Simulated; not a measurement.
# MoGa2S4, a composed functional: a self-consistent calculation at fixed positions

Program: an electronic-structure code (development build), plane waves with its own PAW datasets. The cell is a known structure type with other elements put in, at an estimated volume. It was generated, and needn't be a real material.

## Input

Lengths are in Å, energies in eV and positions fractional. Keys for the starting density, mixing and convergence are left out.

```yaml
crystal:
  lattice:
    - [0.0, 5.37906859, 0.0]
    - [5.37906859, 0.0, 0.0]
    - [2.6895343, 2.6895343, -4.99740096]
  atoms:
    - { symbol: Mo, position: [0.0, 0.0, 0.0] }
    - { symbol: Ga, position: [0.5, 0.5, 0.0] }
    - { symbol: Ga, position: [0.75, 0.25, 0.5] }
    - { symbol: S, position: [0.4049, 0.4092, 0.7252] }
    - { symbol: S, position: [0.5908, 0.1301, 0.2748] }
    - { symbol: S, position: [0.8699, 0.8656, 0.7252] }
    - { symbol: S, position: [0.1344, 0.5951, 0.2748] }
kpoints:
  mp_grid: { grid: [4, 4, 4], shift: [0.0, 0.0, 0.5] }
magnetization:
  spin_polarized: false
scf:
  occupations: { method: methfessel_paxton, width: 0.1409 }
  lower_state_search: "off"
hamiltonian:
  pseudopotentials: { kind: paw }
  xc: { exchange: slater, correlation: vwn5 }
basis:
  ecutwfc: 420
```

## Result

- Free energy: -15738.0129 eV per cell, -2248.2876 eV per atom (its zero depends on the PAW datasets)
- Energy extrapolated to zero smearing: -15738.0120 eV per cell
- Valence electrons: 64
- k-points at the start of the run: 12
- Spin: not polarised

Electrons near each atom are the smooth valence density's integral over a sphere (radii in Å: Mo 1.40, Ga 1.40, S 1.32). The spheres may overlap, only waves up to 11 Å⁻¹ are summed, and the values aren't ionic charges.

| Atom | Electrons |
|---|---|
| Mo 1 | 12.52 |
| Ga 2 | 12.62 |
| Ga 3 | 12.62 |
| S 4 | 5.44 |
| S 5 | 5.44 |
| S 6 | 5.44 |
| S 7 | 5.44 |

Long-wave Fourier components of the smooth valence density, as its integral over the cell times exp(-iG·r), in electrons:

| h k l | d, Å | Re | Im |
|---|---|---|---|
| 0 0 1 | 4.997 | 8.21 | 0.00 |
| 0 1 0 | 4.737 | -1.53 | -10.7 |
| 0 1 1 | 4.737 | -1.53 | 10.7 |
| 1 0 0 | 4.737 | -1.53 | 10.7 |
| 1 0 1 | 4.737 | -1.53 | -10.7 |
| 1 1 1 | 3.804 | 9.57 | 0.00 |
| 1 -1 0 | 3.804 | 9.57 | 0.00 |
| 1 1 0 | 3.027 | 25.9 | 10.4 |
| 1 1 2 | 3.027 | 25.9 | -10.4 |
| 1 -1 1 | 3.027 | 25.9 | 10.4 |
| 1 -1 -1 | 3.027 | 25.9 | -10.4 |
| 0 1 2 | 2.832 | -0.54 | -8.71 |
| 0 1 -1 | 2.832 | -0.54 | 8.71 |
| 1 0 2 | 2.832 | -0.54 | 8.71 |

This state isn't known to be the ground state.
